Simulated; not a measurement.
# Ge3, a composed functional: a self-consistent calculation at fixed positions

Program: an electronic-structure code (development build), plane waves with its own PAW datasets. The cell is a known structure type with other elements put in, then strained and with its atoms displaced. It was generated, and needn't be a real material.

## Input

Lengths are in Å, energies in eV and positions fractional. Keys for the starting density, mixing and convergence are left out.

```yaml
crystal:
  lattice:
    - [1.875435, 3.152803, -0.021903]
    - [-1.781022, 3.098299, 0.029772]
    - [-0.068733, 0.006043, 4.751632]
  atoms:
    - { symbol: Ge, position: [0.268544, 0.733437, 0.153139] }
    - { symbol: Ge, position: [0.988579, 0.278346, 0.831457] }
    - { symbol: Ge, position: [0.736364, 0.990936, 0.494876] }
kpoints:
  mp_grid: { grid: [6, 6, 4], shift: [0.5, 0.5, 0.5] }
magnetization:
  spin_polarized: false
scf:
  occupations: { method: fermi_dirac }
  lower_state_search: "off"
hamiltonian:
  pseudopotentials: { kind: paw }
  xc: { exchange: { pbe: 0.14, rpbe: 0.86 }, correlation: vwn5 }
basis:
  ecutwfc: 420
```

## Result

- Free energy: -13005.4958 eV per cell, -4335.1653 eV per atom (its zero depends on the PAW datasets)
- Energy extrapolated to zero smearing: -13005.4814 eV per cell
- Valence electrons: 42
- k-points at the start of the run: 72
- Spin: not polarised

Electrons near each atom are the smooth valence density's integral over a sphere (radii in Å: Ge 1.40). The spheres may overlap, only waves up to 11 Å⁻¹ are summed, and the values aren't ionic charges.

| Atom | Electrons |
|---|---|
| Ge 1 | 13.15 |
| Ge 2 | 13.20 |
| Ge 3 | 13.08 |

Long-wave Fourier components of the smooth valence density, as its integral over the cell times exp(-iG·r), in electrons:

| h k l | d, Å | Re | Im |
|---|---|---|---|
| 0 0 1 | 4.750 | 0.74 | 0.23 |
| 1 0 0 | 3.196 | 8.00 | 0.75 |
| 1 1 0 | 3.124 | 7.46 | -0.17 |
| 0 1 0 | 3.114 | 7.10 | 0.67 |
| 1 0 -1 | 2.681 | 12.3 | -22.6 |
| 0 1 1 | 2.636 | 4.78 | -0.65 |
| 1 0 1 | 2.624 | -3.03 | -5.01 |
| 1 1 1 | 2.614 | 13.8 | -21.3 |
| 1 1 -1 | 2.607 | -2.02 | -5.12 |
| 0 1 -1 | 2.574 | -24.9 | 1.15 |
| 0 0 2 | 2.375 | 1.10 | -0.17 |
| 1 0 -2 | 1.928 | 3.39 | 2.33 |
| 0 1 2 | 1.913 | 20.3 | 1.64 |
| 1 1 2 | 1.894 | 2.31 | 3.14 |

This state isn't known to be the ground state.
